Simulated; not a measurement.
# Ba7F16, r2SCAN: a self-consistent calculation at fixed positions

Program: an electronic-structure code (development build), plane waves with its own PAW datasets. The cell is a crystal's, with a point defect. It was generated, and needn't be a real material.

## Input

Lengths are in Å, energies in eV and positions fractional. Keys for the starting density, mixing and convergence are left out.

```yaml
crystal:
  lattice:
    - [0.0, 6.22859435, 6.22859435]
    - [6.22859435, 0.0, 6.22859435]
    - [6.22859435, 6.22859435, 0.0]
  atoms:
    - { symbol: Ba, position: [0.0, 0.0, 0.5] }
    - { symbol: Ba, position: [0.0, 0.5, 0.0] }
    - { symbol: Ba, position: [0.0, 0.5, 0.5] }
    - { symbol: Ba, position: [0.5, 0.0, 0.0] }
    - { symbol: Ba, position: [0.5, 0.0, 0.5] }
    - { symbol: Ba, position: [0.5, 0.5, 0.0] }
    - { symbol: Ba, position: [0.5, 0.5, 0.5] }
    - { symbol: F, position: [0.125, 0.125, 0.125], spin: 0.25 }
    - { symbol: F, position: [0.125, 0.125, 0.625], spin: 0.25 }
    - { symbol: F, position: [0.125, 0.625, 0.125], spin: 0.25 }
    - { symbol: F, position: [0.125, 0.625, 0.625] }
    - { symbol: F, position: [0.625, 0.125, 0.125], spin: 0.25 }
    - { symbol: F, position: [0.625, 0.125, 0.625] }
    - { symbol: F, position: [0.625, 0.625, 0.125] }
    - { symbol: F, position: [0.625, 0.625, 0.625] }
    - { symbol: F, position: [0.375, 0.375, 0.375] }
    - { symbol: F, position: [0.375, 0.375, 0.875] }
    - { symbol: F, position: [0.375, 0.875, 0.375] }
    - { symbol: F, position: [0.375, 0.875, 0.875], spin: 0.25 }
    - { symbol: F, position: [0.875, 0.375, 0.375] }
    - { symbol: F, position: [0.875, 0.375, 0.875], spin: 0.25 }
    - { symbol: F, position: [0.875, 0.875, 0.375], spin: 0.25 }
    - { symbol: F, position: [0.875, 0.875, 0.875], spin: 0.25 }
kpoints:
  mp_grid: { grid: [3, 3, 3], shift: [0.0, 0.0, 0.0] }
magnetization:
  spin_polarized: true
scf:
  occupations: { method: fermi_dirac, width: 0.0103 }
hamiltonian:
  pseudopotentials: { kind: paw }
  xc: r2scan
basis:
  ecutwfc: 500
```

## Result

- Free energy: -54746.0039 eV per cell, -2380.2610 eV per atom (its zero depends on the PAW datasets)
- Energy extrapolated to zero smearing: -54745.9976 eV per cell
- Valence electrons: 182
- k-points at the start of the run: 4
- Spin: collinear
- Total spin moment of the cell: about 2.0 μB

Electrons near each atom are the smooth valence density's integral over a sphere (radii in Å: Ba 1.40, F 0.96). The spheres may overlap, only waves up to 11 Å⁻¹ are summed, and the values aren't ionic charges. The spin moments are the program's own, from other spheres that don't overlap.

| Atom | Electrons | Spin moment, μB |
|---|---|---|
| Ba 1 | 7.33 | 0.00 |
| Ba 2 | 7.33 | 0.00 |
| Ba 3 | 7.33 | 0.00 |
| Ba 4 | 7.33 | 0.00 |
| Ba 5 | 7.33 | 0.00 |
| Ba 6 | 7.33 | 0.00 |
| Ba 7 | 7.34 | 0.00 |
| F 8 | 6.62 | 0.24 |
| F 9 | 6.62 | 0.24 |
| F 10 | 6.62 | 0.24 |
| F 11 | 6.73 | 0.01 |
| F 12 | 6.62 | 0.24 |
| F 13 | 6.73 | 0.01 |
| F 14 | 6.73 | 0.01 |
| F 15 | 6.73 | 0.01 |
| F 16 | 6.73 | 0.01 |
| F 17 | 6.73 | 0.01 |
| F 18 | 6.73 | 0.01 |
| F 19 | 6.62 | 0.24 |
| F 20 | 6.73 | 0.01 |
| F 21 | 6.62 | 0.24 |
| F 22 | 6.62 | 0.24 |
| F 23 | 6.62 | 0.24 |

Long-wave Fourier components of the smooth valence density, as its integral over the cell times exp(-iG·r), in electrons:

| h k l | d, Å | Re | Im |
|---|---|---|---|
| 0 0 1 | 7.192 | -7.84 | 0.00 |
| 0 1 0 | 7.192 | -7.84 | 0.00 |
| 1 0 0 | 7.192 | -7.84 | 0.00 |
| 1 1 1 | 7.192 | -7.84 | 0.00 |
| 0 1 1 | 6.229 | -7.18 | 0.00 |
| 1 0 1 | 6.229 | -7.18 | 0.00 |
| 1 1 0 | 6.229 | -7.18 | 0.00 |
| 0 1 -1 | 4.404 | -5.71 | 0.00 |
| 1 0 -1 | 4.404 | -5.71 | 0.00 |
| 1 1 2 | 4.404 | -5.71 | 0.00 |
| 1 -1 0 | 4.404 | -5.71 | 0.00 |
| 1 2 1 | 4.404 | -5.71 | 0.00 |
| 2 1 1 | 4.404 | -5.71 | 0.00 |
| 0 1 2 | 3.756 | -4.63 | 0.00 |

This state isn't known to be the ground state.
